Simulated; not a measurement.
# Cu2Yb2As4, LDA with spin-orbit coupling: a self-consistent calculation at fixed positions

Program: an electronic-structure code (development build), plane waves with its own PAW datasets. The cell is a crystal's, with a point defect. It was generated, and needn't be a real material.

## Input

Lengths are in Å, energies in eV and positions fractional. Keys for the starting density, mixing and convergence are left out.

```yaml
crystal:
  lattice:
    - [3.855795, -0.009351, 0.110397]
    - [-0.009351, 3.805822, -0.041584]
    - [0.279959, -0.105454, 9.700882]
  atoms:
    - { symbol: Cu, position: [0.747617, 0.25921, 0.502259] }
    - { symbol: Cu, position: [0.250525, 0.751036, 0.500011] }
    - { symbol: Yb, position: [0.245998, 0.253337, 0.235637] }
    - { symbol: As, position: [0.746452, 0.754041, 0.766631] }
    - { symbol: As, position: [0.762303, 0.249489, 0.997125] }
    - { symbol: Yb, position: [0.244247, 0.73523, 0.994132] }
    - { symbol: As, position: [0.753419, 0.765619, 0.336955] }
    - { symbol: As, position: [0.239417, 0.244836, 0.665725] }
kpoints:
  mp_grid: { grid: [5, 5, 2], shift: [0.5, 0.5, 0.0] }
magnetization:
  noncollinear: true
  spin_orbit: true
scf:
  occupations: { method: fermi_dirac }
hamiltonian:
  pseudopotentials: { kind: paw_fr }
  xc: lda
basis:
  ecutwfc: 420
```

## Result

- Free energy: -59362.2792 eV per cell, -7420.2849 eV per atom (its zero depends on the PAW datasets)
- Energy extrapolated to zero smearing: -59362.1547 eV per cell
- Valence electrons: 146
- k-points at the start of the run: 26
- Spin: spinor wavefunctions, with every site's spin moment under 0.01 μB

Electrons near each atom are the smooth valence density's integral over a sphere (radii in Å: Cu 1.40, Yb 1.40, As 1.40). The spheres may overlap, only waves up to 11 Å⁻¹ are summed, and the values aren't ionic charges.

| Atom | Electrons |
|---|---|
| Cu 1 | 18.75 |
| Cu 2 | 18.75 |
| Yb 3 | 22.22 |
| As 4 | 13.88 |
| As 5 | 14.35 |
| Yb 6 | 22.37 |
| As 7 | 14.35 |
| As 8 | 14.09 |

Long-wave Fourier components of the smooth valence density, as its integral over the cell times exp(-iG·r), in electrons:

| h k l | d, Å | Re | Im |
|---|---|---|---|
| 0 0 1 | 9.687 | -10.8 | -7.11 |
| 0 0 2 | 4.844 | 22.6 | 0.71 |
| 1 0 0 | 3.851 | 2.51 | -14.0 |
| 0 1 0 | 3.805 | -1.10 | -0.15 |
| 1 0 1 | 3.651 | -8.29 | -7.78 |
| 0 1 -1 | 3.568 | 8.52 | 6.08 |
| 0 1 1 | 3.516 | -11.6 | 5.96 |
| 1 0 -1 | 3.510 | 10.8 | -7.18 |
| 0 0 3 | 3.229 | 10.9 | 9.10 |
| 1 0 2 | 3.102 | -21.4 | -0.10 |
| 0 1 -2 | 3.024 | 21.3 | 12.2 |
| 0 1 2 | 2.961 | -26.5 | 13.3 |
| 1 0 -2 | 2.933 | 21.6 | 0.71 |
| 1 -1 0 | 2.712 | -8.95 | 2.77 |

This state isn't known to be the ground state.
